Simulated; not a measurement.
# NaRb2F6, PBE: a self-consistent calculation at fixed positions

Program: an electronic-structure code (development build), plane waves with its own PAW datasets. The cell is a crystal's, with a point defect. It was generated, and needn't be a real material.

## Input

Lengths are in Å, energies in eV and positions fractional. Keys for the starting density, mixing and convergence are left out.

```yaml
crystal:
  lattice:
    - [-0.009972, 4.19617, 4.186282]
    - [4.176844, -0.001178, 4.177488]
    - [4.179809, 4.190341, -0.004143]
  atoms:
    - { symbol: Na, position: [0.498642, 0.511417, 0.496574] }
    - { symbol: Rb, position: [0.266032, 0.242383, 0.263268] }
    - { symbol: Rb, position: [0.763084, 0.744536, 0.754083] }
    - { symbol: F, position: [0.760805, 0.21592, 0.253635] }
    - { symbol: F, position: [0.236573, 0.73888, 0.244698] }
    - { symbol: F, position: [0.218895, 0.774638, 0.762586] }
    - { symbol: F, position: [0.754344, 0.247652, 0.755988] }
    - { symbol: F, position: [0.212573, 0.244377, 0.759005] }
    - { symbol: F, position: [0.752014, 0.758883, 0.234761] }
kpoints:
  mp_grid: { grid: [4, 4, 4], shift: [0.5, 0.0, 0.5] }
magnetization:
  spin_polarized: false
scf:
  occupations: { method: methfessel_paxton, width: 0.0113 }
  lower_state_search: "off"
hamiltonian:
  pseudopotentials: { kind: paw }
  xc: pbe
total_charge: 1
basis:
  ecutwfc: 420
```

## Result

- Free energy: -12868.1969 eV per cell, -1429.7997 eV per atom (its zero depends on the PAW datasets)
- Energy extrapolated to zero smearing: -12868.1968 eV per cell
- Valence electrons: 68
- k-points at the start of the run: 32
- Spin: not polarised

Electrons near each atom are the smooth valence density's integral over a sphere (radii in Å: Na 1.40, Rb 1.40, F 0.96). The spheres may overlap, only waves up to 11 Å⁻¹ are summed, and the values aren't ionic charges.

| Atom | Electrons |
|---|---|
| Na 1 | 8.62 |
| Rb 2 | 7.44 |
| Rb 3 | 7.44 |
| F 4 | 6.40 |
| F 5 | 6.41 |
| F 6 | 6.40 |
| F 7 | 6.41 |
| F 8 | 6.39 |
| F 9 | 6.42 |

Long-wave Fourier components of the smooth valence density, as its integral over the cell times exp(-iG·r), in electrons:

| h k l | d, Å | Re | Im |
|---|---|---|---|
| 1 0 0 | 4.844 | -3.85 | 0.26 |
| 0 0 1 | 4.835 | -6.27 | -0.17 |
| 0 1 0 | 4.831 | -5.01 | 0.62 |
| 1 1 1 | 4.829 | -3.56 | 0.58 |
| 1 0 1 | 4.194 | 8.09 | 3.35 |
| 1 1 0 | 4.184 | 8.21 | 0.90 |
| 0 1 1 | 4.183 | 8.36 | 0.65 |
| 1 -1 0 | 2.964 | 4.57 | 0.54 |
| 2 1 1 | 2.964 | 4.71 | -4.11 |
| 1 0 -1 | 2.963 | 4.70 | -2.22 |
| 0 1 -1 | 2.960 | 4.09 | 0.86 |
| 1 1 2 | 2.959 | 4.21 | -0.55 |
| 1 2 1 | 2.954 | 4.54 | -2.00 |
| 2 0 1 | 2.530 | -3.45 | 0.18 |

This state isn't known to be the ground state.
